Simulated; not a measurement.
# VSe3K, PBE0: a self-consistent calculation at fixed positions

Program: an electronic-structure code (development build), plane waves with its own PAW datasets. The cell is a known structure type with other elements put in, at an estimated volume. It was generated, and needn't be a real material.

## Input

Lengths are in Å, energies in eV and positions fractional. Keys for the starting density, mixing and convergence are left out.

```yaml
crystal:
  lattice:
    - [4.776289, 0.0, 0.0]
    - [0.0, 4.776289, 0.0]
    - [0.0, 0.0, 4.776289]
  atoms:
    - { symbol: V, position: [0.5, 0.5, 0.5] }
    - { symbol: Se, position: [0.5, 0.5, 0.0] }
    - { symbol: Se, position: [0.0, 0.5, 0.5] }
    - { symbol: Se, position: [0.5, 0.0, 0.5] }
    - { symbol: K, position: [0.0, 0.0, 0.0] }
kpoints:
  mp_grid: { grid: [2, 2, 2], shift: [0, 0, 0] }
magnetization:
  spin_polarized: false
scf:
  occupations: { method: fermi_dirac }
hamiltonian:
  pseudopotentials: { kind: paw }
  xc: pbe0
basis:
  ecutwfc: 420
```

## Result

The hybrid ran on the mesh above. Its free energy and density were then corrected to a 4×4×4 mesh, by adding the change that a PBE run showed between the two meshes.

- Free energy: -20864.2366 eV per cell, -4172.8473 eV per atom (its zero depends on the PAW datasets)
- Valence electrons: 70
- k-points at the start of the run: 4
- Spin: not polarised

Electrons near each atom are the smooth valence density's integral over a sphere (radii in Å: V 1.40, Se 1.40, K 1.40). The spheres may overlap, only waves up to 11 Å⁻¹ are summed, and the values aren't ionic charges.

| Atom | Electrons |
|---|---|
| V 1 | 12.55 |
| Se 2 | 15.12 |
| Se 3 | 15.12 |
| Se 4 | 15.12 |
| K 5 | 7.85 |

Long-wave Fourier components of the smooth valence density, as its integral over the cell times exp(-iG·r), in electrons:

| h k l | d, Å | Re | Im |
|---|---|---|---|
| 0 0 1 | 4.776 | -17.2 | 0.00 |
| 0 1 0 | 4.776 | -17.2 | 0.00 |
| 1 0 0 | 4.776 | -17.2 | 0.00 |
| 0 1 1 | 3.377 | 2.75 | 0.00 |
| 0 1 -1 | 3.377 | 2.75 | 0.00 |
| 1 0 1 | 3.377 | 2.75 | 0.00 |
| 1 0 -1 | 3.377 | 2.75 | 0.00 |
| 1 1 0 | 3.377 | 2.75 | 0.00 |
| 1 -1 0 | 3.377 | 2.75 | 0.00 |
| 1 1 1 | 2.758 | 27.7 | 0.00 |
| 1 1 -1 | 2.758 | 27.7 | 0.00 |
| 1 -1 1 | 2.758 | 27.7 | 0.00 |
| 1 -1 -1 | 2.758 | 27.7 | 0.00 |
| 0 0 2 | 2.388 | 38.1 | 0.00 |

This state isn't known to be the ground state.
